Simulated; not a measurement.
# Tl2C2, HSE06 with spin-orbit coupling: a self-consistent calculation at fixed positions

Program: an electronic-structure code (development build), plane waves with its own PAW datasets. The cell is strained, with displaced atoms. It was generated, and needn't be a real material.

## Input

Lengths are in Å, energies in eV and positions fractional. Keys for the starting density, mixing and convergence are left out.

```yaml
crystal:
  lattice:
    - [3.818743, 0.1019, -3.983651]
    - [-0.034247, 3.919496, -0.136147]
    - [3.905284, -0.170394, 4.070192]
  atoms:
    - { symbol: Tl, position: [0.908504, 0.05103, 0.941681] }
    - { symbol: Tl, position: [0.452603, 0.09092, 0.544226] }
    - { symbol: C, position: [0.951711, 0.57876, 0.542091] }
    - { symbol: C, position: [0.545031, 0.458905, 0.975052] }
kpoints:
  mp_grid: { grid: [2, 3, 2], shift: [0, 0, 0] }
magnetization:
  noncollinear: true
  spin_orbit: true
scf:
  occupations: { method: fermi_dirac, width: 0.0866 }
hamiltonian:
  pseudopotentials: { kind: paw_fr }
  xc: hse06
basis:
  ecutwfc: 420
```

## Result

The hybrid ran on the mesh above. Its free energy and density were then corrected to a 3×5×3 mesh, by adding the change that a PBE run showed between the two meshes.

- Free energy: -23401.6841 eV per cell, -5850.4210 eV per atom (its zero depends on the PAW datasets)
- Valence electrons: 34
- k-points at the start of the run: 8
- Spin: spinor wavefunctions, with every site's spin moment under 0.01 μB

Electrons near each atom are the smooth valence density's integral over a sphere (radii in Å: Tl 1.40, C 1.06). The spheres may overlap, only waves up to 11 Å⁻¹ are summed, and the values aren't ionic charges.

| Atom | Electrons |
|---|---|
| Tl 1 | 11.13 |
| Tl 2 | 11.10 |
| C 3 | 2.91 |
| C 4 | 2.99 |

Long-wave Fourier components of the smooth valence density, as its integral over the cell times exp(-iG·r), in electrons:

| h k l | d, Å | Re | Im |
|---|---|---|---|
| 0 0 1 | 5.628 | -0.20 | 8.08 |
| 1 0 0 | 5.511 | -1.27 | 4.58 |
| 1 0 -1 | 4.019 | 11.0 | 6.30 |
| 0 1 0 | 3.912 | 10.4 | -6.78 |
| 1 0 1 | 3.861 | 8.17 | 7.40 |
| 0 1 -1 | 3.306 | -1.49 | -3.38 |
| 1 1 0 | 3.244 | 0.10 | 4.23 |
| 1 -1 0 | 3.139 | 0.20 | -2.63 |
| 0 1 1 | 3.126 | 1.97 | 3.32 |
| 1 1 -1 | 2.904 | 17.5 | -0.95 |
| 0 0 2 | 2.814 | 13.8 | 0.57 |
| 1 -1 1 | 2.771 | 10.5 | 9.81 |
| 2 0 0 | 2.756 | 10.9 | 9.26 |
| 1 1 1 | 2.726 | 13.8 | -0.16 |

A later search on this cell and these settings reached a state 410 meV per atom lower, so the state above isn't the ground state.
